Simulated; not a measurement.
# Ag2Ti2S4, r2SCAN +U: a self-consistent calculation at fixed positions

Program: an electronic-structure code (development build), plane waves with its own PAW datasets. The cell is a known structure type with other elements put in, at an estimated volume. It was generated, and needn't be a real material.

## Input

Lengths are in Å, energies in eV and positions fractional. Keys for the starting density, mixing and convergence are left out.

```yaml
crystal:
  lattice:
    - [0.0, 5.73771308, 0.0]
    - [5.73771308, 0.0, 0.0]
    - [2.86885603, 2.86885603, -5.13292999]
  atoms:
    - { symbol: Ag, position: [0.0, 0.0, 0.0] }
    - { symbol: Ag, position: [0.75, 0.25, 0.5] }
    - { symbol: Ti, position: [0.5, 0.5, 0.0] }
    - { symbol: Ti, position: [0.25, 0.75, 0.5] }
    - { symbol: S, position: [0.375, 0.429, 0.75] }
    - { symbol: S, position: [0.571, 0.125, 0.25] }
    - { symbol: S, position: [0.875, 0.821, 0.75] }
    - { symbol: S, position: [0.179, 0.625, 0.25] }
kpoints:
  mp_grid: { grid: [4, 4, 4], shift: [0.0, 0.0, 0.0] }
magnetization:
  spin_polarized: true
scf:
  occupations: { method: fermi_dirac }
hamiltonian:
  pseudopotentials: { kind: paw }
  xc: r2scan
  hubbard:
    projectors: all-electron-ortho-atomic
    sites: [{ species: Ti, l: d, u: 3.46, j: 0.45 }]
basis:
  ecutwfc: 500
```

## Result

- Free energy: -23841.7399 eV per cell, -2980.2175 eV per atom (its zero depends on the PAW datasets)
- Energy extrapolated to zero smearing: -23841.7396 eV per cell
- Valence electrons: 86
- k-points at the start of the run: 13
- Spin: collinear
- Total spin moment of the cell: about 2.0 μB

Electrons near each atom are the smooth valence density's integral over a sphere (radii in Å: Ag 1.40, Ti 1.40, S 1.32). The spheres may overlap, only waves up to 11 Å⁻¹ are summed, and the values aren't ionic charges. The spin moments are the program's own, from other spheres that don't overlap.

| Atom | Electrons | Spin moment, μB |
|---|---|---|
| Ag 1 | 17.99 | 0.00 |
| Ag 2 | 17.99 | 0.00 |
| Ti 3 | 11.39 | 0.77 |
| Ti 4 | 11.39 | 0.77 |
| S 5 | 5.63 | -0.02 |
| S 6 | 5.63 | -0.02 |
| S 7 | 5.63 | -0.02 |
| S 8 | 5.63 | -0.02 |

Long-wave Fourier components of the smooth valence density, as its integral over the cell times exp(-iG·r), in electrons:

| h k l | d, Å | Re | Im |
|---|---|---|---|
| 0 1 0 | 5.008 | 4.40 | -4.40 |
| 0 1 1 | 5.008 | 4.40 | 4.40 |
| 1 0 0 | 5.008 | 4.40 | 4.40 |
| 1 0 1 | 5.008 | 4.40 | -4.40 |
| 1 1 0 | 3.183 | 41.5 | 11.2 |
| 1 1 2 | 3.183 | 41.5 | -11.2 |
| 1 -1 1 | 3.183 | 41.5 | 11.2 |
| 1 -1 -1 | 3.183 | 41.5 | -11.2 |
| 0 1 2 | 2.939 | 6.53 | -6.53 |
| 0 1 -1 | 2.939 | 6.53 | 6.53 |
| 1 0 2 | 2.939 | 6.53 | 6.53 |
| 1 0 -1 | 2.939 | 6.53 | -6.53 |
| 0 2 1 | 2.869 | 29.8 | 0.00 |
| 2 0 1 | 2.869 | 29.8 | 0.00 |

This state isn't known to be the ground state.
